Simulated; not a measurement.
# In5CoPr, PBE: a self-consistent calculation at fixed positions

Program: an electronic-structure code (development build), plane waves with its own PAW datasets. The cell is a known structure type with other elements put in, then strained and with its atoms displaced. It was generated, and needn't be a real material.

## Input

Lengths are in Å, energies in eV and positions fractional. Keys for the starting density, mixing and convergence are left out.

```yaml
crystal:
  lattice:
    - [4.578455, -0.085317, 0.098482]
    - [-0.085317, 4.622316, -0.050538]
    - [0.160513, -0.082371, 7.124214]
  atoms:
    - { symbol: In, position: [0.947251, 0.498925, 0.288169] }
    - { symbol: In, position: [0.557304, 0.986262, 0.308157] }
    - { symbol: In, position: [0.002187, 0.497212, 0.659025] }
    - { symbol: In, position: [0.480592, 0.078175, 0.675335] }
    - { symbol: Co, position: [0.932735, 0.02742, 0.503276] }
    - { symbol: In, position: [0.524887, 0.588937, 0.998866] }
    - { symbol: Pr, position: [0.99598, 0.004727, 0.023252] }
kpoints:
  mp_grid: { grid: [4, 4, 3], shift: [0.5, 0.0, 0.0] }
magnetization:
  spin_polarized: true
scf:
  occupations: { method: fermi_dirac }
hamiltonian:
  pseudopotentials: { kind: paw }
  xc: pbe
basis:
  ecutwfc: 420
```

## Result

- Free energy: -40048.9796 eV per cell, -5721.2828 eV per atom (its zero depends on the PAW datasets)
- Energy extrapolated to zero smearing: -40048.8644 eV per cell
- Valence electrons: 95
- k-points at the start of the run: 24
- Spin: collinear
- Total spin moment of the cell: about 2.2 μB

Electrons near each atom are the smooth valence density's integral over a sphere (radii in Å: In 1.40, Co 1.39, Pr 1.40). The spheres may overlap, only waves up to 11 Å⁻¹ are summed, and the values aren't ionic charges. The spin moments are the program's own, from other spheres that don't overlap.

| Atom | Electrons | Spin moment, μB |
|---|---|---|
| In 1 | 11.72 | 0.00 |
| In 2 | 11.87 | 0.00 |
| In 3 | 11.63 | 0.00 |
| In 4 | 11.66 | 0.00 |
| Co 5 | 17.04 | -0.05 |
| In 6 | 11.60 | 0.01 |
| Pr 7 | 10.64 | 2.04 |

Long-wave Fourier components of the smooth valence density, as the integral over the cell of the density times exp(-iG·r), in electrons:

| h k l | d, Å | Re | Im |
|---|---|---|---|
| 0 0 1 | 7.118 | -12.0 | -3.20 |
| 0 1 0 | 4.619 | 13.8 | -1.59 |
| 1 0 0 | 4.573 | 12.7 | 13.3 |
| 1 0 1 | 3.926 | -7.37 | -7.29 |
| 0 1 -1 | 3.913 | -18.7 | 9.94 |
| 0 1 1 | 3.838 | -9.40 | 7.81 |
| 1 0 -1 | 3.773 | -21.0 | -3.73 |
| 0 0 2 | 3.559 | 6.21 | -7.60 |
| 1 -1 0 | 3.310 | -5.18 | 7.53 |
| 1 1 0 | 3.192 | -5.92 | 0.41 |
| 1 -1 1 | 3.057 | 17.7 | -1.72 |
| 1 -1 -1 | 2.950 | 8.47 | -3.56 |
| 1 1 1 | 2.930 | 7.20 | -8.73 |
| 1 1 -1 | 2.896 | 12.7 | -9.75 |

This state isn't known to be the ground state. An open f shell has many self-consistent states, and a run often ends in a higher one.
